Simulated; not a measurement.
# Zr2O8Mo, r2SCAN: a self-consistent calculation at fixed positions

Program: an electronic-structure code (development build), plane waves with its own PAW datasets. The cell is a known structure type with other elements put in, at an estimated volume. It was generated, and needn't be a real material.

## Input

Lengths are in Å, energies in eV and positions fractional. Keys for the starting density, mixing and convergence are left out.

```yaml
crystal:
  lattice:
    - [0.0, 3.680473, 0.0]
    - [9.862042, -1.840237, 0.0]
    - [0.0, 0.0, -4.198993]
  atoms:
    - { symbol: Zr, position: [0.1866, 0.3732, 0.0246] }
    - { symbol: Zr, position: [0.8134, 0.6268, 0.0246] }
    - { symbol: O, position: [0.189, 0.378, 0.4823] }
    - { symbol: O, position: [0.811, 0.622, 0.4823] }
    - { symbol: O, position: [0.0961, 0.1922, 0.9064] }
    - { symbol: O, position: [0.9039, 0.8078, 0.9064] }
    - { symbol: Mo, position: [0.0, 0.0, 0.0284] }
    - { symbol: O, position: [0.7018, 0.4036, 0.8885] }
    - { symbol: O, position: [0.2982, 0.5964, 0.8885] }
    - { symbol: O, position: [0.0, 0.0, 0.4446] }
    - { symbol: O, position: [0.5, 0.0, 0.0704] }
kpoints:
  mp_grid: { grid: [5, 2, 4], shift: [0.5, 0.0, 0.0] }
magnetization:
  spin_polarized: false
scf:
  occupations: { method: cold, width: 0.0121 }
  lower_state_search: "off"
hamiltonian:
  pseudopotentials: { kind: paw }
  xc: r2scan
basis:
  ecutwfc: 500
```

## Result

- Free energy: -17908.1783 eV per cell, -1628.0162 eV per atom (its zero depends on the PAW datasets)
- Energy extrapolated to zero smearing: -17908.1781 eV per cell
- Valence electrons: 86
- k-points at the start of the run: 18
- Spin: not polarised

Electrons near each atom are the smooth valence density's integral over a sphere (radii in Å: Zr 1.40, O 0.95, Mo 1.40). The spheres may overlap, only waves up to 11 Å⁻¹ are summed, and the values aren't ionic charges.

| Atom | Electrons |
|---|---|
| Zr 1 | 11.12 |
| Zr 2 | 11.12 |
| O 3 | 5.60 |
| O 4 | 5.60 |
| O 5 | 5.79 |
| O 6 | 5.79 |
| Mo 7 | 13.77 |
| O 8 | 5.83 |
| O 9 | 5.83 |
| O 10 | 5.71 |
| O 11 | 5.85 |

Long-wave Fourier components of the smooth valence density, as its integral over the cell times exp(-iG·r), in electrons:

| h k l | d, Å | Re | Im |
|---|---|---|---|
| 0 1 0 | 9.862 | -4.65 | 0.00 |
| 0 2 0 | 4.931 | 17.0 | 0.00 |
| 0 0 1 | 4.199 | 31.2 | 3.33 |
| 0 1 1 | 3.863 | 2.41 | -6.60 |
| 0 1 -1 | 3.863 | 2.41 | 6.60 |
| 1 0 0 | 3.618 | 23.0 | 0.00 |
| 1 -1 0 | 3.618 | 23.0 | 0.00 |
| 0 3 0 | 3.287 | 27.0 | 0.00 |
| 1 1 0 | 3.212 | -7.24 | 0.00 |
| 1 -2 0 | 3.212 | -7.24 | 0.00 |
| 0 2 1 | 3.197 | 3.69 | -6.83 |
| 0 2 -1 | 3.197 | 3.69 | 6.83 |
| 1 0 1 | 2.741 | 3.71 | 0.27 |
| 1 0 -1 | 2.741 | 3.71 | -0.27 |

This state isn't known to be the ground state.
